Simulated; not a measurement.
# Nd2NF3Al, PBE +U: a self-consistent calculation at fixed positions

Program: an electronic-structure code (development build), plane waves with its own PAW datasets. The cell is a known structure type with other elements put in, at an estimated volume. It was generated, and needn't be a real material.

## Input

Lengths are in Å, energies in eV and positions fractional. Keys for the starting density, mixing and convergence are left out.

```yaml
crystal:
  lattice:
    - [0.0, 3.79505572, 0.0]
    - [3.79505572, 0.0, 0.0]
    - [1.89752786, 1.89752786, -6.41802371]
  atoms:
    - { symbol: Nd, position: [0.6517, 0.6517, 0.6966] }
    - { symbol: "N", position: [0.17, 0.17, 0.66] }
    - { symbol: F, position: [0.5086, 0.0086, 0.9828] }
    - { symbol: F, position: [0.0086, 0.5086, 0.9828] }
    - { symbol: Al, position: [0.0, 0.0, 0.0] }
    - { symbol: F, position: [0.8335, 0.8335, 0.333] }
    - { symbol: Nd, position: [0.3649, 0.3649, 0.2702] }
kpoints:
  mp_grid: { grid: [5, 5, 3], shift: [0.0, 0.0, 0.5] }
magnetization:
  spin_polarized: true
scf:
  occupations: { method: fermi_dirac, width: 0.0617 }
hamiltonian:
  pseudopotentials: { kind: paw }
  xc: pbe
  hubbard:
    projectors: all-electron-ortho-atomic
    sites: [{ species: Nd, l: f, u_eff: 5.39 }]
basis:
  ecutwfc: 420
```

## Result

- Free energy: -18011.0846 eV per cell, -2573.0121 eV per atom (its zero depends on the PAW datasets)
- Energy extrapolated to zero smearing: -18011.0635 eV per cell
- Valence electrons: 57
- k-points at the start of the run: 38 (the crystal's symmetry wasn't imposed)
- Spin: collinear
- Total spin moment of the cell: about 8.4 μB

Electrons near each atom are the smooth valence density's integral over a sphere (radii in Å: Nd 1.40, N 1.02, F 0.96, Al 1.40). The spheres may overlap, only waves up to 11 Å⁻¹ are summed, and the values aren't ionic charges. The spin moments are the program's own, from other spheres that don't overlap.

| Atom | Electrons | Spin moment, μB |
|---|---|---|
| Nd 1 | 11.74 | 3.43 |
| N 2 | 4.75 | -0.08 |
| F 3 | 6.82 | 0.03 |
| F 4 | 6.82 | 0.03 |
| Al 5 | 3.26 | 0.04 |
| F 6 | 6.73 | 0.04 |
| Nd 7 | 11.86 | 3.75 |

Long-wave Fourier components of the smooth valence density, as its integral over the cell times exp(-iG·r), in electrons:

| h k l | d, Å | Re | Im |
|---|---|---|---|
| 0 0 1 | 6.418 | 3.92 | -0.79 |
| 0 1 0 | 3.639 | -4.49 | 2.01 |
| 0 1 1 | 3.639 | -4.49 | -2.01 |
| 1 0 0 | 3.639 | -4.50 | 2.00 |
| 1 0 1 | 3.639 | -4.50 | -2.00 |
| 0 0 2 | 3.209 | -5.92 | 1.00 |
| 0 1 2 | 2.839 | 2.98 | 1.57 |
| 0 1 -1 | 2.839 | 2.98 | -1.57 |
| 1 0 2 | 2.839 | 2.99 | 1.57 |
| 1 0 -1 | 2.839 | 2.99 | -1.57 |
| 1 1 1 | 2.683 | 10.1 | 0.00 |
| 1 -1 0 | 2.683 | 10.1 | 0.00 |
| 1 1 0 | 2.476 | -15.6 | 3.11 |
| 1 -1 1 | 2.476 | -15.6 | -3.11 |

This state isn't known to be the ground state. An open f shell has many self-consistent states, and a run often ends in a higher one.
